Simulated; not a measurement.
# Cs2InAgCl6, r2SCAN: a self-consistent calculation at fixed positions

Program: an electronic-structure code (development build), plane waves with its own PAW datasets. The cell is strained, with displaced atoms. It was generated, and needn't be a real material.

## Input

Lengths are in Å, energies in eV and positions fractional. Keys for the starting density, mixing and convergence are left out.

```yaml
crystal:
  lattice:
    - [0.002594, 5.386115, 5.384191]
    - [5.365557, 0.011759, 5.375026]
    - [5.364468, 5.37586, 0.012848]
  atoms:
    - { symbol: Cs, position: [0.248546, 0.26356, 0.249625] }
    - { symbol: Cs, position: [0.736105, 0.764051, 0.746708] }
    - { symbol: In, position: [0.025232, 0.006923, 0.982479] }
    - { symbol: Ag, position: [0.503723, 0.498766, 0.505012] }
    - { symbol: Cl, position: [0.759334, 0.228735, 0.234501] }
    - { symbol: Cl, position: [0.245027, 0.765781, 0.2463] }
    - { symbol: Cl, position: [0.237684, 0.746563, 0.770436] }
    - { symbol: Cl, position: [0.758943, 0.244044, 0.754662] }
    - { symbol: Cl, position: [0.2433, 0.231849, 0.760221] }
    - { symbol: Cl, position: [0.751914, 0.771315, 0.230794] }
kpoints:
  mp_grid: { grid: [3, 3, 3], shift: [0.5, 0.5, 0.5] }
magnetization:
  spin_polarized: false
scf:
  occupations: { method: fermi_dirac }
  lower_state_search: "off"
hamiltonian:
  pseudopotentials: { kind: paw }
  xc: r2scan
basis:
  ecutwfc: 500
```

## Result

- Free energy: -31105.2769 eV per cell, -3110.5277 eV per atom (its zero depends on the PAW datasets)
- Energy extrapolated to zero smearing: -31105.2768 eV per cell
- Valence electrons: 92
- k-points at the start of the run: 14
- Spin: not polarised

Electrons near each atom are the smooth valence density's integral over a sphere (radii in Å: Cs 1.40, In 1.40, Ag 1.40, Cl 1.28). The spheres may overlap, only waves up to 11 Å⁻¹ are summed, and the values aren't ionic charges.

| Atom | Electrons |
|---|---|
| Cs 1 | 6.67 |
| Cs 2 | 6.67 |
| In 3 | 11.28 |
| Ag 4 | 17.80 |
| Cl 5 | 6.22 |
| Cl 6 | 6.21 |
| Cl 7 | 6.22 |
| Cl 8 | 6.21 |
| Cl 9 | 6.26 |
| Cl 10 | 6.20 |

Long-wave Fourier components of the smooth valence density, as its integral over the cell times exp(-iG·r), in electrons:

| h k l | d, Å | Re | Im |
|---|---|---|---|
| 1 1 1 | 6.212 | -3.51 | -0.04 |
| 1 0 0 | 6.208 | -5.02 | -1.24 |
| 0 1 0 | 6.194 | -3.03 | -0.55 |
| 0 0 1 | 6.192 | -3.42 | 1.65 |
| 1 0 1 | 5.375 | 26.1 | -1.53 |
| 1 1 0 | 5.373 | 26.0 | -1.45 |
| 0 1 1 | 5.364 | 26.3 | 0.33 |
| 2 1 1 | 3.808 | 22.5 | -2.21 |
| 1 2 1 | 3.797 | 22.9 | -5.05 |
| 1 1 2 | 3.797 | 22.9 | -0.61 |
| 1 -1 0 | 3.796 | 22.7 | 0.40 |
| 1 0 -1 | 3.795 | 22.6 | -2.10 |
| 0 1 -1 | 3.792 | 22.8 | -0.19 |
| 2 1 2 | 3.245 | -5.54 | 0.33 |

This state isn't known to be the ground state.
